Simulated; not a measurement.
# Cu3NbS4, r2SCAN: a self-consistent calculation at fixed positions

Program: an electronic-structure code (development build), plane waves with its own PAW datasets. The cell is a slab in vacuum. It was generated, and needn't be a real material.

## Input

Lengths are in Å, energies in eV and positions fractional. Keys for the starting density, mixing and convergence are left out.

```yaml
crystal:
  lattice:
    - [5.586994, 0.0, 0.0]
    - [-0.000279, -5.58711, 0.0]
    - [0.0, 0.0, 21.31095478]
  atoms:
    - { symbol: Cu, position: [0.496634, 0.980656, 0.40164771], spin: 1.0 }
    - { symbol: Cu, position: [0.00594, 0.513799, 0.40051446], spin: 1.0 }
    - { symbol: Cu, position: [0.985582, 0.005587, 0.53085813], spin: -1.0 }
    - { symbol: Nb, position: [0.992408, 0.996296, 0.3988559], spin: -1.0 }
    - { symbol: S, position: [0.757379, 0.244398, 0.46104197] }
    - { symbol: S, position: [0.758228, 0.759558, 0.6011441] }
    - { symbol: S, position: [0.240921, 0.75185, 0.46302007] }
    - { symbol: S, position: [0.24955, 0.241873, 0.59823112] }
kpoints:
  mp_grid: { grid: [3, 3, 1], shift: [0.0, 0.0, 0.0] }
magnetization:
  spin_polarized: true
scf:
  occupations: { method: fermi_dirac }
hamiltonian:
  pseudopotentials: { kind: paw }
  xc: r2scan
efield:
  axis: 3
  dipole_correction: true
  amplitude: -0.113
basis:
  ecutwfc: 500
```

## Result

- Free energy: -28074.4140 eV per cell, -3509.3018 eV per atom (its zero depends on the PAW datasets)
- Energy extrapolated to zero smearing: -28074.3588 eV per cell
- Valence electrons: 94
- k-points at the start of the run: 5
- Spin: collinear
- Total spin moment of the cell: about -4.0 μB

Electrons near each atom are the smooth valence density's integral over a sphere (radii in Å: Cu 1.40, Nb 1.40, S 1.32). The spheres may overlap, only waves up to 11 Å⁻¹ are summed, and the values aren't ionic charges. The spin moments are the program's own, from other spheres that don't overlap.

| Atom | Electrons | Spin moment, μB |
|---|---|---|
| Cu 1 | 18.37 | 0.00 |
| Cu 2 | 18.39 | 0.00 |
| Cu 3 | 18.43 | -0.23 |
| Nb 4 | 11.30 | -0.41 |
| S 5 | 5.38 | 0.00 |
| S 6 | 4.86 | -0.93 |
| S 7 | 5.37 | 0.00 |
| S 8 | 4.86 | -0.96 |

Long-wave Fourier components of the smooth valence density, as its integral over the cell times exp(-iG·r), in electrons:

| h k l | d, Å | Re | Im |
|---|---|---|---|
| 0 0 1 | 21.311 | -80.5 | -21.7 |
| 0 0 2 | 10.655 | 46.1 | 34.1 |
| 0 0 3 | 7.104 | -5.54 | -32.2 |
| 0 1 0 | 5.587 | 28.3 | 3.27 |
| 1 0 0 | 5.587 | 28.3 | 1.06 |
| 0 1 1 | 5.404 | -23.6 | -4.85 |
| 0 1 -1 | 5.404 | -28.1 | -0.16 |
| 1 0 1 | 5.404 | -26.3 | -3.84 |
| 1 0 -1 | 5.404 | -25.1 | 1.74 |
| 0 0 4 | 5.328 | -25.6 | 16.9 |
| 0 1 2 | 4.948 | 15.6 | 3.05 |
| 0 1 -2 | 4.948 | 23.0 | -1.93 |
| 1 0 2 | 4.948 | 20.0 | 4.10 |
| 1 0 -2 | 4.948 | 17.9 | -2.02 |

This state isn't known to be the ground state.
